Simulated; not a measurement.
# Ge2Ag2Nd, a composed functional: a self-consistent calculation at fixed positions

Program: an electronic-structure code (development build), plane waves with its own PAW datasets. The cell is a known structure type with other elements put in, at an estimated volume. It was generated, and needn't be a real material.

## Input

Lengths are in Å, energies in eV and positions fractional. Keys for the starting density, mixing and convergence are left out.

```yaml
crystal:
  lattice:
    - [0.0, 4.467177, 0.0]
    - [4.467177, 0.0, 0.0]
    - [2.233588, 2.233588, -5.44594]
  atoms:
    - { symbol: Ge, position: [0.386, 0.386, 0.228] }
    - { symbol: Ge, position: [0.614, 0.614, 0.772] }
    - { symbol: Ag, position: [0.75, 0.25, 0.5] }
    - { symbol: Ag, position: [0.25, 0.75, 0.5] }
    - { symbol: Nd, position: [0.0, 0.0, 0.0] }
kpoints:
  mp_grid: { grid: [4, 4, 4], shift: [0.0, 0.0, 0.0] }
magnetization:
  spin_polarized: false
scf:
  occupations: { method: gaussian, width: 0.0628 }
  lower_state_search: standard
hamiltonian:
  pseudopotentials: { kind: paw }
  xc: { exchange: r2scan, correlation: pbesol }
basis:
  ecutwfc: 500
```

## Result

- Free energy: -31196.2143 eV per cell, -6239.2429 eV per atom (its zero depends on the PAW datasets)
- Energy extrapolated to zero smearing: -31196.2069 eV per cell
- Valence electrons: 80
- k-points at the start of the run: 36 (the crystal's symmetry wasn't imposed)
- Spin: not polarised

Electrons near each atom are the smooth valence density's integral over a sphere (radii in Å: Ge 1.40, Ag 1.40, Nd 1.40). The spheres may overlap, only waves up to 11 Å⁻¹ are summed, and the values aren't ionic charges.

| Atom | Electrons |
|---|---|
| Ge 1 | 13.04 |
| Ge 2 | 13.04 |
| Ag 3 | 18.13 |
| Ag 4 | 18.13 |
| Nd 5 | 11.41 |

Long-wave Fourier components of the smooth valence density, as its integral over the cell times exp(-iG·r), in electrons:

| h k l | d, Å | Re | Im |
|---|---|---|---|
| 0 0 1 | 5.446 | -19.2 | 0.00 |
| 0 1 0 | 4.133 | -8.13 | 0.00 |
| 1 0 0 | 4.133 | -8.13 | 0.00 |
| 0 1 1 | 4.133 | -8.13 | 0.00 |
| 1 0 1 | 4.133 | -8.13 | 0.00 |
| 1 -1 0 | 3.159 | 0.60 | 0.00 |
| 1 1 1 | 3.159 | 0.59 | 0.00 |
| 0 1 -1 | 2.817 | 16.2 | 0.00 |
| 1 0 -1 | 2.817 | 16.2 | 0.00 |
| 0 1 2 | 2.817 | 16.2 | 0.00 |
| 1 0 2 | 2.817 | 16.2 | 0.00 |
| 1 1 0 | 2.732 | 31.8 | 0.00 |
| 1 -1 1 | 2.732 | 31.9 | 0.00 |
| 1 -1 -1 | 2.732 | 31.8 | 0.00 |

This state isn't known to be the ground state.
